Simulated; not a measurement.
# Mn2O6Sr2, PBE +U: a self-consistent calculation at fixed positions

Program: an electronic-structure code (development build), plane waves with its own PAW datasets. The cell is a known structure type with other elements put in, at an estimated volume. It was generated, and needn't be a real material.

## Input

Lengths are in Å, energies in eV and positions fractional. Keys for the starting density, mixing and convergence are left out.

```yaml
crystal:
  lattice:
    - [0.0, 3.84168607, 3.84168607]
    - [3.84168607, 0.0, 3.84168607]
    - [3.84168607, 3.84168607, 0.0]
  atoms:
    - { symbol: Mn, position: [0.0, 0.0, 0.0], spin: 3.0 }
    - { symbol: Mn, position: [0.5, 0.5, 0.5], spin: 3.0 }
    - { symbol: O, position: [0.75, 0.25, 0.25] }
    - { symbol: O, position: [0.25, 0.75, 0.75] }
    - { symbol: O, position: [0.25, 0.75, 0.25] }
    - { symbol: O, position: [0.75, 0.25, 0.75] }
    - { symbol: O, position: [0.25, 0.25, 0.75] }
    - { symbol: O, position: [0.75, 0.75, 0.25] }
    - { symbol: Sr, position: [0.25, 0.25, 0.25] }
    - { symbol: Sr, position: [0.75, 0.75, 0.75] }
kpoints:
  mp_grid: { grid: [4, 4, 4], shift: [0.0, 0.0, 0.0] }
magnetization:
  spin_polarized: true
scf:
  occupations: { method: fermi_dirac }
  lower_state_search: full
hamiltonian:
  pseudopotentials: { kind: paw }
  xc: pbe
  hubbard:
    projectors: all-electron-ortho-atomic
    sites: [{ species: Mn, l: d, u_eff: 1.67 }]
basis:
  ecutwfc: 420
```

## Result

- Free energy: -18296.0382 eV per cell, -1829.6038 eV per atom (its zero depends on the PAW datasets)
- Energy extrapolated to zero smearing: -18296.0269 eV per cell
- Valence electrons: 86
- k-points at the start of the run: 36 (the crystal's symmetry wasn't imposed)
- Spin: collinear
- Total spin moment of the cell: about 0.0 μB

Electrons near each atom are the smooth valence density's integral over a sphere (radii in Å: Mn 1.40, O 0.95, Sr 1.40). The spheres may overlap, only waves up to 11 Å⁻¹ are summed, and the values aren't ionic charges. The spin moments are the program's own, from other spheres that don't overlap.

| Atom | Electrons | Spin moment, μB |
|---|---|---|
| Mn 1 | 15.57 | -2.42 |
| Mn 2 | 15.57 | 2.42 |
| O 3 | 5.70 | 0.00 |
| O 4 | 5.70 | 0.00 |
| O 5 | 5.70 | 0.00 |
| O 6 | 5.70 | 0.00 |
| O 7 | 5.70 | 0.00 |
| O 8 | 5.70 | 0.00 |
| Sr 9 | 8.08 | 0.00 |
| Sr 10 | 8.08 | 0.00 |

Long-wave Fourier components of the smooth valence density, as its integral over the cell times exp(-iG·r), in electrons:

| h k l | d, Å | Re | Im |
|---|---|---|---|
| 0 1 1 | 3.842 | 21.2 | 0.00 |
| 1 0 1 | 3.842 | 21.2 | 0.00 |
| 1 1 0 | 3.842 | 21.2 | 0.00 |
| 0 1 -1 | 2.716 | 18.8 | 0.00 |
| 1 0 -1 | 2.716 | 18.8 | 0.00 |
| 1 1 2 | 2.716 | 18.8 | 0.00 |
| 1 2 1 | 2.716 | 18.8 | 0.00 |
| 1 -1 0 | 2.716 | 18.8 | 0.00 |
| 2 1 1 | 2.716 | 18.8 | 0.00 |
| 0 0 2 | 2.218 | -10.2 | 0.00 |
| 0 2 0 | 2.218 | -10.2 | 0.00 |
| 2 0 0 | 2.218 | -10.2 | 0.00 |
| 2 2 2 | 2.218 | -10.2 | 0.00 |
| 0 2 2 | 1.921 | 35.4 | 0.00 |

This state isn't known to be the ground state.
